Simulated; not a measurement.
# CaMg2Sb2, a composed functional: a self-consistent calculation at fixed positions

Program: an electronic-structure code (development build), plane waves with its own PAW datasets. The cell is a crystal's, with a point defect. It was generated, and needn't be a real material.

## Input

Lengths are in Å, energies in eV and positions fractional. Keys for the starting density, mixing and convergence are left out.

```yaml
crystal:
  lattice:
    - [4.694218, -0.017792, 0.042268]
    - [-2.362517, 4.041379, -0.013846]
    - [0.068753, 0.013689, 7.454357]
  atoms:
    - { symbol: Ca, position: [0.996378, 0.999725, 0.977658] }
    - { symbol: Mg, position: [0.36147, 0.628806, 0.606149] }
    - { symbol: Sb, position: [0.698346, 0.364705, 0.3652] }
    - { symbol: Sb, position: [0.281052, 0.662089, 0.247088] }
    - { symbol: Mg, position: [0.635556, 0.283796, 0.761846] }
kpoints:
  mp_grid: { grid: [5, 5, 3], shift: [0.5, 0.0, 0.0] }
magnetization:
  spin_polarized: false
scf:
  occupations: { method: fermi_dirac }
  lower_state_search: "off"
hamiltonian:
  pseudopotentials: { kind: paw }
  xc:
    exchange: { pbe: { weight: 1.0, kappa: 0.99, mu: 0.1453 } }
    correlation: pbesol
basis:
  ecutwfc: 420
```

## Result

- Free energy: -18491.0430 eV per cell, -3698.2086 eV per atom (its zero depends on the PAW datasets)
- Energy extrapolated to zero smearing: -18491.0090 eV per cell
- Valence electrons: 60
- k-points at the start of the run: 38
- Spin: not polarised

Electrons near each atom are the smooth valence density's integral over a sphere (radii in Å: Ca 1.40, Mg 1.40, Sb 1.40). The spheres may overlap, only waves up to 11 Å⁻¹ are summed, and the values aren't ionic charges.

| Atom | Electrons |
|---|---|
| Ca 1 | 8.40 |
| Mg 2 | 8.94 |
| Sb 3 | 13.24 |
| Sb 4 | 13.33 |
| Mg 5 | 8.99 |

Long-wave Fourier components of the smooth valence density, as the integral over the cell of the density times exp(-iG·r), in electrons:

| h k l | d, Å | Re | Im |
|---|---|---|---|
| 0 0 1 | 7.453 | -6.58 | -7.47 |
| 1 -1 0 | 4.070 | -12.3 | -0.35 |
| 1 0 0 | 4.043 | -9.14 | -0.36 |
| 0 1 0 | 4.032 | -13.2 | -0.91 |
| 0 0 2 | 3.727 | -11.3 | 5.42 |
| 1 -1 1 | 3.593 | 11.5 | 6.81 |
| 1 0 1 | 3.580 | 6.89 | -4.25 |
| 0 1 1 | 3.552 | 21.4 | 6.64 |
| 1 -1 -1 | 3.551 | 8.00 | -7.43 |
| 0 1 -1 | 3.541 | 7.55 | -6.01 |
| 1 0 -1 | 3.528 | 16.6 | 1.36 |
| 1 -1 2 | 2.768 | 30.0 | 0.00 |
| 1 0 2 | 2.765 | -3.56 | 3.42 |
| 0 1 2 | 2.742 | 22.3 | 2.05 |

This state isn't known to be the ground state.
